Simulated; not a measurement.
# P2Co2Nb8, PBE: a self-consistent calculation at fixed positions

Program: an electronic-structure code (development build), plane waves with its own PAW datasets. The cell matches entry 1533943 of the Crystallography Open Database, at 1.001 times its volume per atom.

## Input

Lengths are in Å, energies in eV and positions fractional. Keys for the starting density, mixing and convergence are left out.

```yaml
crystal:
  lattice:
    - [6.119594, 0.0, 0.0]
    - [0.0, 6.119594, 0.0]
    - [0.0, 0.0, 4.997301]
  atoms:
    - { symbol: P, position: [0.5, 0.5, 0.25] }
    - { symbol: P, position: [0.5, 0.5, 0.75] }
    - { symbol: Co, position: [0.0, 0.0, 0.25] }
    - { symbol: Co, position: [0.0, 0.0, 0.75] }
    - { symbol: Nb, position: [0.162, 0.662, 0.0] }
    - { symbol: Nb, position: [0.338, 0.162, 0.0] }
    - { symbol: Nb, position: [0.838, 0.338, 0.0] }
    - { symbol: Nb, position: [0.662, 0.838, 0.0] }
    - { symbol: Nb, position: [0.162, 0.338, 0.5] }
    - { symbol: Nb, position: [0.338, 0.838, 0.5] }
    - { symbol: Nb, position: [0.838, 0.662, 0.5] }
    - { symbol: Nb, position: [0.662, 0.162, 0.5] }
kpoints:
  mp_grid: { grid: [3, 3, 4], shift: [0.0, 0.0, 0.5] }
magnetization:
  spin_polarized: false
scf:
  occupations: { method: fermi_dirac }
  lower_state_search: "off"
hamiltonian:
  pseudopotentials: { kind: paw }
  xc: pbe
basis:
  ecutwfc: 420
```

## Result

- Free energy: -48187.6281 eV per cell, -4015.6357 eV per atom (its zero depends on the PAW datasets)
- Energy extrapolated to zero smearing: -48187.4411 eV per cell
- Valence electrons: 148
- k-points at the start of the run: 6
- Spin: not polarised

Electrons near each atom are the smooth valence density's integral over a sphere (radii in Å: P 1.39, Co 1.39, Nb 1.40). The spheres may overlap, only waves up to 11 Å⁻¹ are summed, and the values aren't ionic charges.

| Atom | Electrons |
|---|---|
| P 1 | 5.24 |
| P 2 | 5.24 |
| Co 3 | 17.26 |
| Co 4 | 17.26 |
| Nb 5 | 11.46 |
| Nb 6 | 11.46 |
| Nb 7 | 11.46 |
| Nb 8 | 11.46 |
| Nb 9 | 11.46 |
| Nb 10 | 11.46 |
| Nb 11 | 11.46 |
| Nb 12 | 11.46 |

Long-wave Fourier components of the smooth valence density, as its integral over the cell times exp(-iG·r), in electrons:

| h k l | d, Å | Re | Im |
|---|---|---|---|
| 0 1 0 | 6.120 | 23.7 | 0.00 |
| 1 0 0 | 6.120 | 23.7 | 0.00 |
| 1 1 0 | 4.327 | 14.7 | 0.00 |
| 1 -1 0 | 4.327 | 14.7 | 0.00 |
| 0 2 0 | 3.060 | 4.21 | 0.00 |
| 2 0 0 | 3.060 | 4.21 | 0.00 |
| 1 2 0 | 2.737 | 21.2 | 0.00 |
| 1 -2 0 | 2.737 | 21.2 | 0.00 |
| 2 1 0 | 2.737 | 21.2 | 0.00 |
| 2 -1 0 | 2.737 | 21.2 | 0.00 |
| 0 0 2 | 2.499 | 17.9 | 0.00 |
| 1 2 1 | 2.400 | -30.6 | 0.00 |
| 1 2 -1 | 2.400 | -30.6 | 0.00 |
| 1 -2 1 | 2.400 | 30.6 | 0.00 |

This state isn't known to be the ground state.
